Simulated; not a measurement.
# Ga2ZnNa6, a composed functional: a self-consistent calculation at fixed positions

Program: an electronic-structure code (development build), plane waves with its own PAW datasets. The cell is a known structure type with other elements put in, at an estimated volume. It was generated, and needn't be a real material.

## Input

Lengths are in Å, energies in eV and positions fractional. Keys for the starting density, mixing and convergence are left out.

```yaml
crystal:
  lattice:
    - [0.0, 5.373669, 0.0]
    - [4.946784, -2.686835, 0.0]
    - [1.284004, 0.0, -9.05585]
  atoms:
    - { symbol: Ga, position: [0.14474, 0.28948, 0.75097] }
    - { symbol: Ga, position: [0.85526, 0.71052, 0.24903] }
    - { symbol: Zn, position: [0.0, 0.0, 0.0] }
    - { symbol: Na, position: [0.4703, 0.9406, 0.7247] }
    - { symbol: Na, position: [0.5297, 0.0594, 0.2753] }
    - { symbol: Na, position: [0.2926, 0.5852, 0.0705] }
    - { symbol: Na, position: [0.7074, 0.4148, 0.9295] }
    - { symbol: Na, position: [0.1736, 0.3472, 0.4092] }
    - { symbol: Na, position: [0.8264, 0.6528, 0.5908] }
kpoints:
  mp_grid: { grid: [4, 4, 2], shift: [0.0, 0.0, 0.0] }
magnetization:
  spin_polarized: false
scf:
  occupations: { method: fermi_dirac, width: 0.1442 }
  lower_state_search: "off"
hamiltonian:
  pseudopotentials: { kind: paw }
  xc: { exchange: { slater: 0.88, b88: 0.12 }, correlation: lyp }
basis:
  ecutwfc: 420
```

## Result

- Free energy: -19361.2161 eV per cell, -2151.2462 eV per atom (its zero depends on the PAW datasets)
- Energy extrapolated to zero smearing: -19361.0559 eV per cell
- Valence electrons: 92
- k-points at the start of the run: 14
- Spin: not polarised

Electrons near each atom are the smooth valence density's integral over a sphere (radii in Å: Ga 1.40, Zn 1.40, Na 1.40). The spheres may overlap, only waves up to 11 Å⁻¹ are summed, and the values aren't ionic charges.

| Atom | Electrons |
|---|---|
| Ga 1 | 11.83 |
| Ga 2 | 11.83 |
| Zn 3 | 11.15 |
| Na 4 | 8.29 |
| Na 5 | 8.29 |
| Na 6 | 8.30 |
| Na 7 | 8.30 |
| Na 8 | 8.26 |
| Na 9 | 8.26 |

Long-wave Fourier components of the smooth valence density, as its integral over the cell times exp(-iG·r), in electrons:

| h k l | d, Å | Re | Im |
|---|---|---|---|
| 0 0 1 | 9.056 | 9.98 | 0.00 |
| 0 1 0 | 4.898 | -3.00 | 0.00 |
| 1 0 0 | 4.711 | 11.8 | 0.00 |
| 1 -1 0 | 4.711 | 11.8 | 0.00 |
| 0 1 1 | 4.586 | 15.8 | 0.00 |
| 0 0 2 | 4.528 | -10.3 | 0.00 |
| 1 0 1 | 4.300 | 9.18 | 0.00 |
| 1 -1 -1 | 4.300 | 9.18 | 0.00 |
| 0 1 -1 | 4.075 | -8.56 | 0.00 |
| 1 0 -1 | 4.069 | -3.28 | 0.00 |
| 1 -1 1 | 4.069 | -3.28 | 0.00 |
| 0 1 2 | 3.585 | 8.38 | 0.00 |
| 1 0 2 | 3.381 | 10.7 | 0.00 |
| 1 -1 -2 | 3.381 | 10.7 | 0.00 |

This state isn't known to be the ground state.
